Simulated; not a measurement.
# Nb3Ge6, a composed functional: a self-consistent calculation at fixed positions

Program: an electronic-structure code (development build), plane waves with its own PAW datasets. The cell is strained, with displaced atoms. It was generated, and needn't be a real material.

## Input

Lengths are in Å, energies in eV and positions fractional. Keys for the starting density, mixing and convergence are left out.

```yaml
crystal:
  lattice:
    - [2.533029, 4.130326, 0.138478]
    - [-2.532202, 4.129849, 0.091441]
    - [0.064229, 0.18126, 6.622786]
  atoms:
    - { symbol: Nb, position: [0.530778, 0.491263, 0.481546] }
    - { symbol: Nb, position: [0.518862, 0.027859, 0.831714] }
    - { symbol: Nb, position: [0.990889, 0.511151, 0.187538] }
    - { symbol: Ge, position: [0.160044, 0.173386, 0.512104] }
    - { symbol: Ge, position: [0.802386, 0.339663, 0.833536] }
    - { symbol: Ge, position: [0.667524, 0.176518, 0.159064] }
    - { symbol: Ge, position: [0.859472, 0.838355, 0.51514] }
    - { symbol: Ge, position: [0.195629, 0.657089, 0.812872] }
    - { symbol: Ge, position: [0.28254, 0.874687, 0.15194] }
kpoints:
  mp_grid: { grid: [3, 3, 2], shift: [0, 0, 0] }
magnetization:
  spin_polarized: false
scf:
  occupations: { method: fermi_dirac }
hamiltonian:
  pseudopotentials: { kind: paw }
  xc:
    exchange: pbe
    correlation: pbe
    exx: { coeff: 0.407, omega: 0.322 }
basis:
  ecutwfc: 420
```

## Result

The hybrid ran on the mesh above. Its free energy and density were then corrected to a 4×4×3 mesh, by adding the change that a PBE run showed between the two meshes.

- Free energy: -39447.5902 eV per cell, -4383.0656 eV per atom (its zero depends on the PAW datasets)
- Valence electrons: 123
- k-points at the start of the run: 10
- Spin: not polarised

Electrons near each atom are the smooth valence density's integral over a sphere (radii in Å: Nb 1.40, Ge 1.40). The spheres may overlap, only waves up to 11 Å⁻¹ are summed, and the values aren't ionic charges.

| Atom | Electrons |
|---|---|
| Nb 1 | 11.53 |
| Nb 2 | 11.67 |
| Nb 3 | 11.45 |
| Ge 4 | 13.31 |
| Ge 5 | 13.37 |
| Ge 6 | 13.37 |
| Ge 7 | 13.40 |
| Ge 8 | 13.28 |
| Ge 9 | 13.26 |

Long-wave Fourier components of the smooth valence density, as the integral over the cell of the density times exp(-iG·r), in electrons:

| h k l | d, Å | Re | Im |
|---|---|---|---|
| 0 0 1 | 6.614 | -1.20 | 1.94 |
| 0 1 0 | 4.317 | 2.76 | -4.20 |
| 1 0 0 | 4.315 | 3.83 | 1.43 |
| 1 1 0 | 4.125 | 8.30 | 2.60 |
| 1 0 1 | 3.691 | -6.88 | -0.25 |
| 0 1 1 | 3.636 | -0.40 | -5.55 |
| 0 1 -1 | 3.595 | 0.93 | 2.56 |
| 1 1 1 | 3.590 | 3.32 | 1.20 |
| 1 0 -1 | 3.542 | -5.85 | 0.04 |
| 1 1 -1 | 3.417 | 9.14 | -0.75 |
| 0 0 2 | 3.307 | -1.71 | -3.37 |
| 1 0 2 | 2.684 | -0.52 | -0.58 |
| 1 1 2 | 2.653 | -5.17 | -1.86 |
| 0 1 2 | 2.642 | 7.82 | -11.9 |

This state isn't known to be the ground state.
